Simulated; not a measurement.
# Li2Gd2Cl4, PBE: a self-consistent calculation at fixed positions

Program: an electronic-structure code (development build), plane waves with its own PAW datasets. The cell is a known structure type with other elements put in, at an estimated volume. It was generated, and needn't be a real material.

## Input

Lengths are in Å, energies in eV and positions fractional. Keys for the starting density, mixing and convergence are left out.

```yaml
crystal:
  lattice:
    - [0.0, 4.60636428, 6.58544616]
    - [-1.99461681, 3.45477568, 0.0]
    - [3.98923362, 2.30318708, -6.58544616]
  atoms:
    - { symbol: Li, position: [0.0, 0.0, 0.0] }
    - { symbol: Li, position: [0.5, 0.0, 0.5] }
    - { symbol: Gd, position: [0.0, 0.0, 0.5] }
    - { symbol: Gd, position: [0.5, 0.0, 0.0] }
    - { symbol: Cl, position: [0.48664, 0.51336, 0.75668] }
    - { symbol: Cl, position: [0.98664, 0.51336, 0.25668] }
    - { symbol: Cl, position: [0.01336, 0.48664, 0.74332] }
    - { symbol: Cl, position: [0.51336, 0.48664, 0.24332] }
kpoints:
  mp_grid: { grid: [3, 6, 3], shift: [0.0, 0.0, 0.0] }
magnetization:
  spin_polarized: true
scf:
  occupations: { method: fermi_dirac }
hamiltonian:
  pseudopotentials: { kind: paw }
  xc: pbe
basis:
  ecutwfc: 420
```

## Result

- Free energy: -23402.0658 eV per cell, -2925.2582 eV per atom (its zero depends on the PAW datasets)
- Energy extrapolated to zero smearing: -23401.9429 eV per cell
- Valence electrons: 70
- k-points at the start of the run: 28 (the crystal's symmetry wasn't imposed)
- Spin: collinear
- Total spin moment of the cell: about 0.0 μB

Electrons near each atom are the smooth valence density's integral over a sphere (radii in Å: Li 1.40, Gd 1.40, Cl 1.28). The spheres may overlap, only waves up to 11 Å⁻¹ are summed, and the values aren't ionic charges. The spin moments are the program's own, from other spheres that don't overlap.

| Atom | Electrons | Spin moment, μB |
|---|---|---|
| Li 1 | 2.28 | -0.01 |
| Li 2 | 2.28 | 0.01 |
| Gd 3 | 15.90 | -6.83 |
| Gd 4 | 15.90 | 6.83 |
| Cl 5 | 6.29 | 0.01 |
| Cl 6 | 6.29 | -0.01 |
| Cl 7 | 6.29 | -0.01 |
| Cl 8 | 6.29 | 0.01 |

Long-wave Fourier components of the smooth valence density, as its integral over the cell times exp(-iG·r), in electrons:

| h k l | d, Å | Re | Im |
|---|---|---|---|
| 1 0 -1 | 6.585 | -29.5 | 0.00 |
| 1 0 1 | 3.403 | -18.7 | 0.00 |
| 1 1 -1 | 3.403 | -18.7 | 0.00 |
| 1 1 1 | 3.403 | -18.7 | 0.00 |
| 2 0 -2 | 3.293 | 11.0 | 0.00 |
| 0 0 2 | 3.261 | 10.6 | 0.00 |
| 0 1 0 | 3.261 | 10.6 | 0.00 |
| 2 1 0 | 3.261 | 10.6 | 0.00 |
| 0 1 2 | 2.831 | 36.0 | 0.00 |
| 2 0 0 | 2.831 | 35.9 | 0.00 |
| 2 1 -2 | 2.831 | 36.0 | 0.00 |
| 1 0 -3 | 2.601 | -12.8 | 0.00 |
| 1 -1 -1 | 2.601 | -12.8 | 0.00 |
| 3 1 -1 | 2.601 | -12.8 | 0.00 |

This state isn't known to be the ground state.
